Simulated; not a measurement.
# Tl6Sn3La2, a composed functional: a self-consistent calculation at fixed positions

Program: an electronic-structure code (development build), plane waves with its own PAW datasets. The cell is a known structure type with other elements put in, at an estimated volume. It was generated, and needn't be a real material.

## Input

Lengths are in Å, energies in eV and positions fractional. Keys for the starting density, mixing and convergence are left out.

```yaml
crystal:
  lattice:
    - [9.019873, 0.0, 0.0]
    - [-4.509937, 7.811444, 0.0]
    - [0.0, 0.0, 4.855343]
  atoms:
    - { symbol: Tl, position: [0.188, 0.0, 0.0] }
    - { symbol: Tl, position: [0.812, 0.812, 0.0] }
    - { symbol: Tl, position: [0.0, 0.188, 0.0] }
    - { symbol: Sn, position: [0.3775, 0.0, 0.5] }
    - { symbol: Sn, position: [0.6225, 0.6225, 0.5] }
    - { symbol: Sn, position: [0.0, 0.3775, 0.5] }
    - { symbol: La, position: [0.3333, 0.6667, 0.0] }
    - { symbol: La, position: [0.6667, 0.3333, 0.0] }
    - { symbol: Tl, position: [0.7089, 0.0, 0.5] }
    - { symbol: Tl, position: [0.2911, 0.2911, 0.5] }
    - { symbol: Tl, position: [0.0, 0.7089, 0.5] }
kpoints:
  mp_grid: { grid: [3, 3, 4], shift: [0.0, 0.0, 0.0] }
magnetization:
  spin_polarized: false
scf:
  occupations: { method: fermi_dirac, width: 0.0842 }
  lower_state_search: "off"
hamiltonian:
  pseudopotentials: { kind: paw }
  xc: { exchange: { rpbe: 0.59, b88: 0.41 }, correlation: lyp }
basis:
  ecutwfc: 420
```

## Result

- Free energy: -99354.5498 eV per cell, -9032.2318 eV per atom (its zero depends on the PAW datasets)
- Energy extrapolated to zero smearing: -99354.4649 eV per cell
- Valence electrons: 142
- k-points at the start of the run: 12
- Spin: not polarised

Electrons near each atom are the smooth valence density's integral over a sphere (radii in Å: Tl 1.40, Sn 1.40, La 1.40). The spheres may overlap, only waves up to 11 Å⁻¹ are summed, and the values aren't ionic charges.

| Atom | Electrons |
|---|---|
| Tl 1 | 11.41 |
| Tl 2 | 11.41 |
| Tl 3 | 11.41 |
| Sn 4 | 12.30 |
| Sn 5 | 12.30 |
| Sn 6 | 12.30 |
| La 7 | 8.11 |
| La 8 | 8.11 |
| Tl 9 | 11.35 |
| Tl 10 | 11.35 |
| Tl 11 | 11.35 |

Long-wave Fourier components of the smooth valence density, as its integral over the cell times exp(-iG·r), in electrons:

| h k l | d, Å | Re | Im |
|---|---|---|---|
| 0 1 0 | 7.811 | 11.6 | 0.00 |
| 1 0 0 | 7.811 | 11.6 | 0.00 |
| 1 -1 0 | 7.811 | 11.5 | 0.00 |
| 0 0 1 | 4.855 | -19.4 | 0.00 |
| 1 1 0 | 4.510 | -14.7 | -13.4 |
| 1 -2 0 | 4.510 | -14.7 | -13.4 |
| 2 -1 0 | 4.510 | -14.7 | 13.4 |
| 0 1 1 | 4.124 | 10.1 | 0.00 |
| 0 1 -1 | 4.124 | 10.1 | 0.00 |
| 1 0 1 | 4.124 | 10.1 | 0.00 |
| 1 0 -1 | 4.124 | 10.1 | 0.00 |
| 1 -1 1 | 4.124 | 10.1 | 0.00 |
| 1 -1 -1 | 4.124 | 10.1 | 0.00 |
| 0 2 0 | 3.906 | -5.28 | 0.00 |

This state isn't known to be the ground state.
